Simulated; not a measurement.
# B2Be4O6F2, a composed functional: a self-consistent calculation at fixed positions

Program: an electronic-structure code (development build), plane waves with its own PAW datasets. The cell is disordered. It was generated, and needn't be a real material.

## Input

Lengths are in Å, energies in eV and positions fractional. Keys for the starting density, mixing and convergence are left out.

```yaml
crystal:
  lattice:
    - [5.51094, -0.409569, 0.154538]
    - [-1.138423, 4.986844, -0.635369]
    - [0.56738, -0.013686, 5.558258]
  atoms:
    - { symbol: B, position: [0.811429, 0.43379, 0.545219] }
    - { symbol: B, position: [0.756511, 0.315938, 0.93844] }
    - { symbol: Be, position: [0.168572, 0.322237, 0.037479] }
    - { symbol: Be, position: [0.776139, 0.889156, 0.691414] }
    - { symbol: Be, position: [0.39058, 0.818393, 0.993566] }
    - { symbol: Be, position: [0.418972, 0.423246, 0.393006] }
    - { symbol: O, position: [0.122163, 0.678173, 0.321542] }
    - { symbol: O, position: [0.718972, 0.74206, 0.191451] }
    - { symbol: O, position: [0.980108, 0.073608, 0.348426] }
    - { symbol: O, position: [0.437603, 0.220643, 0.719583] }
    - { symbol: O, position: [0.360311, 0.818338, 0.592104] }
    - { symbol: O, position: [0.640757, 0.111018, 0.267811] }
    - { symbol: F, position: [0.089333, 0.284615, 0.658809] }
    - { symbol: F, position: [0.985257, 0.726759, 0.920896] }
kpoints:
  mp_grid: { grid: [4, 4, 3], shift: [0.5, 0.5, 0.5] }
magnetization:
  spin_polarized: false
scf:
  occupations: { method: fermi_dirac, width: 0.0649 }
  lower_state_search: "off"
hamiltonian:
  pseudopotentials: { kind: paw }
  xc: { exchange: rpbe, correlation: lyp }
basis:
  ecutwfc: 420
```

## Result

- Free energy: -5700.6523 eV per cell, -407.1895 eV per atom (its zero depends on the PAW datasets)
- Energy extrapolated to zero smearing: -5700.5914 eV per cell
- Valence electrons: 64
- k-points at the start of the run: 24
- Spin: not polarised

Electrons near each atom are the smooth valence density's integral over a sphere (radii in Å: B 1.15, Be 1.31, O 0.95, F 0.96). The spheres may overlap, only waves up to 11 Å⁻¹ are summed, and the values aren't ionic charges.

| Atom | Electrons |
|---|---|
| B 1 | 2.04 |
| B 2 | 2.08 |
| Be 3 | 1.23 |
| Be 4 | 1.16 |
| Be 5 | 1.16 |
| Be 6 | 1.21 |
| O 7 | 5.32 |
| O 8 | 5.30 |
| O 9 | 5.33 |
| O 10 | 5.37 |
| O 11 | 5.30 |
| O 12 | 5.36 |
| F 13 | 6.64 |
| F 14 | 6.62 |

Long-wave Fourier components of the smooth valence density, as the integral over the cell of the density times exp(-iG·r), in electrons:

| h k l | d, Å | Re | Im |
|---|---|---|---|
| 0 0 1 | 5.503 | -6.75 | -1.46 |
| 1 0 0 | 5.260 | 7.91 | 0.37 |
| 0 1 0 | 4.892 | 4.30 | 1.66 |
| 1 -1 0 | 4.224 | -4.52 | -1.60 |
| 1 0 1 | 3.987 | 11.5 | 5.59 |
| 0 1 -1 | 3.885 | -11.0 | 10.6 |
| 1 -1 1 | 3.671 | 7.65 | -7.61 |
| 1 0 -1 | 3.641 | -8.50 | 8.97 |
| 0 1 1 | 3.463 | 4.74 | 1.78 |
| 1 1 0 | 3.165 | -3.51 | 5.84 |
| 1 -1 -1 | 3.103 | -1.18 | -7.55 |
| 1 1 -1 | 2.768 | -9.01 | 12.7 |
| 0 0 2 | 2.752 | -10.8 | -0.22 |
| 1 1 1 | 2.720 | 1.44 | 2.05 |

This state isn't known to be the ground state.
